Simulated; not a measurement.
# AuY, r2SCAN with spin-orbit coupling: a self-consistent calculation at fixed positions

Program: an electronic-structure code (development build), plane waves with its own PAW datasets. The cell is a known structure type with other elements put in, then strained and with its atoms displaced. It was generated, and needn't be a real material.

## Input

Lengths are in Å, energies in eV and positions fractional. Keys for the starting density, mixing and convergence are left out.

```yaml
crystal:
  lattice:
    - [3.713589, -0.052011, -0.011043]
    - [-0.052011, 3.707576, -0.027003]
    - [-0.011043, -0.027003, 3.677786]
  atoms:
    - { symbol: Au, position: [0.986277, 0.98572, 0.013575] }
    - { symbol: "Y", position: [0.497717, 0.469589, 0.517015] }
kpoints:
  mp_grid: { grid: [5, 5, 5], shift: [0.5, 0.0, 0.5] }
magnetization:
  noncollinear: true
  spin_orbit: true
scf:
  occupations: { method: methfessel_paxton, width: 0.0648 }
hamiltonian:
  pseudopotentials: { kind: paw_fr }
  xc: r2scan
basis:
  ecutwfc: 500
```

## Result

- Free energy: -16995.3346 eV per cell, -8497.6673 eV per atom (its zero depends on the PAW datasets)
- Energy extrapolated to zero smearing: -16995.3349 eV per cell
- Valence electrons: 30
- k-points at the start of the run: 63
- Spin: spinor wavefunctions, with every site's spin moment under 0.01 μB

Electrons near each atom are the smooth valence density's integral over a sphere (radii in Å: Au 1.40, Y 1.40). The spheres may overlap, only waves up to 11 Å⁻¹ are summed, and the values aren't ionic charges.

| Atom | Electrons |
|---|---|
| Au 1 | 17.85 |
| Y 2 | 8.70 |

Long-wave Fourier components of the smooth valence density, as its integral over the cell times exp(-iG·r), in electrons:

| h k l | d, Å | Re | Im |
|---|---|---|---|
| 1 0 0 | 3.712 | 7.34 | 1.10 |
| 0 1 0 | 3.706 | 7.47 | 0.01 |
| 0 0 1 | 3.677 | 7.35 | -0.49 |
| 1 -1 0 | 2.660 | 14.8 | -0.82 |
| 0 1 -1 | 2.630 | 14.3 | 3.07 |
| 1 0 -1 | 2.621 | 14.4 | 2.27 |
| 1 0 1 | 2.604 | 14.4 | -0.39 |
| 0 1 1 | 2.591 | 14.4 | 0.41 |
| 1 1 0 | 2.587 | 14.1 | 2.64 |
| 1 -1 1 | 2.162 | 4.60 | 0.25 |
| 1 -1 -1 | 2.149 | 4.44 | 0.87 |
| 1 1 -1 | 2.131 | 4.30 | 0.98 |
| 1 1 1 | 2.101 | 4.31 | 0.37 |
| 2 0 0 | 1.856 | 8.42 | 1.12 |

This state isn't known to be the ground state.
